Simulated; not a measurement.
# CsTe, PBE with spin-orbit coupling: a self-consistent calculation at fixed positions

Program: an electronic-structure code (development build), plane waves with its own PAW datasets. The cell is a known structure type with other elements put in, then strained and with its atoms displaced. It was generated, and needn't be a real material.

## Input

Lengths are in Å, energies in eV and positions fractional. Keys for the starting density, mixing and convergence are left out.

```yaml
crystal:
  lattice:
    - [0.005342, 3.504478, 3.506073]
    - [3.505853, 0.003567, 3.507848]
    - [3.505454, 3.505854, 0.003967]
  atoms:
    - { symbol: Cs, position: [0.998205, 0.997742, 0.037928] }
    - { symbol: Te, position: [0.506944, 0.512152, 0.511127] }
kpoints:
  mp_grid: { grid: [5, 5, 5], shift: [0.5, 0.5, 0.5] }
magnetization:
  noncollinear: true
  spin_orbit: true
scf:
  occupations: { method: fermi_dirac, width: 0.0275 }
hamiltonian:
  pseudopotentials: { kind: paw_fr }
  xc: pbe
basis:
  ecutwfc: 420
```

## Result

- Free energy: -12658.2231 eV per cell, -6329.1115 eV per atom (its zero depends on the PAW datasets)
- Energy extrapolated to zero smearing: -12658.2168 eV per cell
- Valence electrons: 25
- k-points at the start of the run: 63
- Spin: spinor wavefunctions, with every site's spin moment under 0.01 μB

Electrons near each atom are the smooth valence density's integral over a sphere (radii in Å: Cs 1.40, Te 1.40). The spheres may overlap, only waves up to 11 Å⁻¹ are summed, and the values aren't ionic charges.

| Atom | Electrons |
|---|---|
| Cs 1 | 6.73 |
| Te 2 | 14.10 |

Long-wave Fourier components of the smooth valence density, as the integral over the cell of the density times exp(-iG·r), in electrons:

| h k l | d, Å | Re | Im |
|---|---|---|---|
| 1 1 1 | 4.051 | -6.86 | 1.21 |
| 0 1 0 | 4.045 | -6.92 | 0.96 |
| 0 0 1 | 4.045 | -7.06 | -0.30 |
| 1 0 0 | 4.043 | -6.94 | 0.56 |
| 1 1 0 | 3.505 | 14.5 | -1.18 |
| 1 0 1 | 3.503 | 14.4 | -2.09 |
| 0 1 1 | 3.503 | 14.4 | -2.42 |
| 1 2 1 | 2.480 | 9.25 | -2.40 |
| 1 1 2 | 2.479 | 9.11 | -2.77 |
| 2 1 1 | 2.479 | 9.31 | -2.16 |
| 0 1 -1 | 2.477 | 9.48 | 0.40 |
| 1 0 -1 | 2.476 | 9.47 | 0.64 |
| 1 -1 0 | 2.475 | 9.52 | 0.25 |
| 2 2 1 | 2.115 | -5.21 | 1.79 |

A later search on this cell and these settings reached a state 3.9 meV per atom lower, so the state above isn't the ground state.
